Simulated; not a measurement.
# AlCu2Mn, r2SCAN: a self-consistent calculation at fixed positions

Program: an electronic-structure code (development build), plane waves with its own PAW datasets. The cell is strained, with displaced atoms. It was generated, and needn't be a real material.

## Input

Lengths are in Å, energies in eV and positions fractional. Keys for the starting density, mixing and convergence are left out.

```yaml
crystal:
  lattice:
    - [0.057403, 2.92544, 2.931456]
    - [3.094241, -0.022609, 3.011468]
    - [2.970834, 2.882045, 0.100798]
  atoms:
    - { symbol: Al, position: [0.985153, 0.017313, 0.997511] }
    - { symbol: Cu, position: [0.268795, 0.236169, 0.260236] }
    - { symbol: Cu, position: [0.779816, 0.752892, 0.765846] }
    - { symbol: Mn, position: [0.48926, 0.511603, 0.507412] }
kpoints:
  mp_grid: { grid: [5, 5, 6], shift: [0.5, 0.0, 0.5] }
magnetization:
  spin_polarized: false
scf:
  occupations: { method: fermi_dirac }
  lower_state_search: "off"
hamiltonian:
  pseudopotentials: { kind: paw }
  xc: r2scan
basis:
  ecutwfc: 500
```

## Result

- Free energy: -17705.5708 eV per cell, -4426.3927 eV per atom (its zero depends on the PAW datasets)
- Energy extrapolated to zero smearing: -17705.4765 eV per cell
- Valence electrons: 56
- k-points at the start of the run: 75
- Spin: not polarised

Electrons near each atom are the smooth valence density's integral over a sphere (radii in Å: Al 1.40, Cu 1.40, Mn 1.40). The spheres may overlap, only waves up to 11 Å⁻¹ are summed, and the values aren't ionic charges.

| Atom | Electrons |
|---|---|
| Al 1 | 2.34 |
| Cu 2 | 18.85 |
| Cu 3 | 18.86 |
| Mn 4 | 14.59 |

Long-wave Fourier components of the smooth valence density, as its integral over the cell times exp(-iG·r), in electrons:

| h k l | d, Å | Re | Im |
|---|---|---|---|
| 0 1 0 | 3.486 | -8.81 | 0.78 |
| 1 1 1 | 3.452 | -13.6 | 1.24 |
| 1 0 0 | 3.365 | -9.29 | -0.84 |
| 0 0 1 | 3.299 | -9.75 | 0.49 |
| 0 1 1 | 2.999 | -18.2 | 0.09 |
| 1 1 0 | 2.917 | -17.8 | 3.35 |
| 1 0 1 | 2.914 | -17.3 | 7.00 |
| 1 2 1 | 2.158 | 31.3 | -4.91 |
| 1 -1 0 | 2.114 | 30.9 | -3.33 |
| 2 1 1 | 2.070 | 29.2 | -7.87 |
| 1 1 2 | 2.067 | 29.7 | -7.19 |
| 0 1 -1 | 2.053 | 30.5 | 2.50 |
| 1 0 -1 | 2.030 | 30.2 | -0.78 |
| 0 2 1 | 1.841 | -9.49 | 1.38 |

This state isn't known to be the ground state.
